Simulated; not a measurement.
# S6Tl4Sn2, PBE: a self-consistent calculation at fixed positions

Program: an electronic-structure code (development build), plane waves with its own PAW datasets. The cell is a slab in vacuum. It was generated, and needn't be a real material.

## Input

Lengths are in Å, energies in eV and positions fractional. Keys for the starting density, mixing and convergence are left out.

```yaml
crystal:
  lattice:
    - [11.783564, 0.0, 0.0]
    - [0.609357, 7.158302, 0.0]
    - [0.0, 0.0, 17.7216506]
  atoms:
    - { symbol: S, position: [0.143094, 0.962348, 0.49492612] }
    - { symbol: S, position: [0.808113, 0.005107, 0.4631204] }
    - { symbol: Tl, position: [0.960767, 0.724299, 0.58732156] }
    - { symbol: Tl, position: [0.936541, 0.229273, 0.5824809] }
    - { symbol: Tl, position: [0.631205, 0.75343, 0.54999959] }
    - { symbol: Tl, position: [0.327217, 0.213563, 0.41267844] }
    - { symbol: Sn, position: [0.264855, 0.700695, 0.50959786] }
    - { symbol: Sn, position: [0.690955, 0.27836, 0.44667324] }
    - { symbol: S, position: [0.147125, 0.455979, 0.50398066] }
    - { symbol: S, position: [0.802493, 0.51277, 0.46216837] }
    - { symbol: S, position: [0.424462, 0.71586, 0.42036663] }
    - { symbol: S, position: [0.530294, 0.269443, 0.54467928] }
kpoints:
  mp_grid: { grid: [2, 3, 1], shift: [0.0, 0.5, 0.0] }
magnetization:
  spin_polarized: false
scf:
  occupations: { method: fermi_dirac }
hamiltonian:
  pseudopotentials: { kind: paw }
  xc: pbe
basis:
  ecutwfc: 420
```

## Result

- Free energy: -63237.4677 eV per cell, -5269.7890 eV per atom (its zero depends on the PAW datasets)
- Energy extrapolated to zero smearing: -63237.4199 eV per cell
- Valence electrons: 116
- k-points at the start of the run: 4
- Spin: not polarised

Electrons near each atom are the smooth valence density's integral over a sphere (radii in Å: S 1.32, Tl 1.40, Sn 1.40). The spheres may overlap, only waves up to 11 Å⁻¹ are summed, and the values aren't ionic charges.

| Atom | Electrons |
|---|---|
| S 1 | 5.26 |
| S 2 | 5.24 |
| Tl 3 | 11.11 |
| Tl 4 | 11.11 |
| Tl 5 | 11.12 |
| Tl 6 | 11.10 |
| Sn 7 | 12.36 |
| Sn 8 | 12.37 |
| S 9 | 5.24 |
| S 10 | 5.31 |
| S 11 | 5.11 |
| S 12 | 5.06 |

Long-wave Fourier components of the smooth valence density, as its integral over the cell times exp(-iG·r), in electrons:

| h k l | d, Å | Re | Im |
|---|---|---|---|
| 0 0 1 | 17.722 | -106 | 2.39 |
| 1 0 0 | 11.741 | 3.21 | 5.23 |
| 1 0 1 | 9.788 | -8.63 | 8.65 |
| 1 0 -1 | 9.788 | 4.24 | -17.8 |
| 0 0 2 | 8.861 | 78.1 | -3.84 |
| 0 1 0 | 7.158 | -5.13 | -0.16 |
| 1 0 2 | 7.073 | 9.28 | -18.3 |
| 1 0 -2 | 7.073 | -9.86 | 23.4 |
| 0 1 1 | 6.637 | -4.62 | -1.77 |
| 0 1 -1 | 6.637 | 14.7 | -0.03 |
| 1 1 0 | 6.356 | 10.5 | 1.88 |
| 1 1 1 | 5.983 | -10.7 | -2.79 |
| 1 1 -1 | 5.983 | -11.3 | -0.68 |
| 0 0 3 | 5.907 | -43.8 | 3.88 |

This state isn't known to be the ground state.
